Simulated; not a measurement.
# La2S2I2, HSE06: a self-consistent calculation at fixed positions

Program: an electronic-structure code (development build), plane waves with its own PAW datasets. The cell is a known structure type with other elements put in, at an estimated volume. It was generated, and needn't be a real material.

## Input

Lengths are in Å, energies in eV and positions fractional. Keys for the starting density, mixing and convergence are left out.

```yaml
crystal:
  lattice:
    - [4.687521, 0.0, 0.0]
    - [0.0, 4.687521, 0.0]
    - [0.0, 0.0, 8.119062]
  atoms:
    - { symbol: La, position: [0.25, 0.25, 0.23005] }
    - { symbol: La, position: [0.75, 0.75, 0.76995] }
    - { symbol: S, position: [0.25, 0.25, 0.6504] }
    - { symbol: S, position: [0.75, 0.75, 0.3496] }
    - { symbol: I, position: [0.75, 0.25, 0.0] }
    - { symbol: I, position: [0.25, 0.75, 0.0] }
kpoints:
  mp_grid: { grid: [2, 2, 1], shift: [0, 0, 0] }
magnetization:
  spin_polarized: false
scf:
  occupations: { method: fermi_dirac }
hamiltonian:
  pseudopotentials: { kind: paw }
  xc: hse06
basis:
  ecutwfc: 420
```

## Result

The hybrid ran on the mesh above. Its free energy and density were then corrected to a 4×4×3 mesh, by adding the change that a PBE run showed between the two meshes.

- Free energy: -29356.5518 eV per cell, -4892.7586 eV per atom (its zero depends on the PAW datasets)
- Valence electrons: 68
- k-points at the start of the run: 3
- Spin: not polarised

Electrons near each atom are the smooth valence density's integral over a sphere (radii in Å: La 1.40, S 1.32, I 1.40). The spheres may overlap, only waves up to 11 Å⁻¹ are summed, and the values aren't ionic charges.

| Atom | Electrons |
|---|---|
| La 1 | 8.11 |
| La 2 | 8.11 |
| S 3 | 5.15 |
| S 4 | 5.15 |
| I 5 | 15.39 |
| I 6 | 15.39 |

Long-wave Fourier components of the smooth valence density, as its integral over the cell times exp(-iG·r), in electrons:

| h k l | d, Å | Re | Im |
|---|---|---|---|
| 0 0 1 | 8.119 | 27.0 | 0.00 |
| 0 0 2 | 4.059 | 11.1 | 0.00 |
| 0 1 1 | 4.059 | -5.20 | 0.00 |
| 0 1 -1 | 4.059 | 5.20 | 0.00 |
| 1 0 1 | 4.059 | -5.20 | 0.00 |
| 1 0 -1 | 4.059 | 5.20 | 0.00 |
| 1 1 0 | 3.315 | 6.53 | 0.00 |
| 1 -1 0 | 3.315 | -6.53 | 0.00 |
| 0 1 2 | 3.069 | -7.44 | 0.00 |
| 0 1 -2 | 3.069 | 7.44 | 0.00 |
| 1 0 2 | 3.069 | -7.44 | 0.00 |
| 1 0 -2 | 3.069 | 7.44 | 0.00 |
| 1 1 1 | 3.069 | 22.8 | 0.00 |
| 1 1 -1 | 3.069 | 22.8 | 0.00 |

This state isn't known to be the ground state.
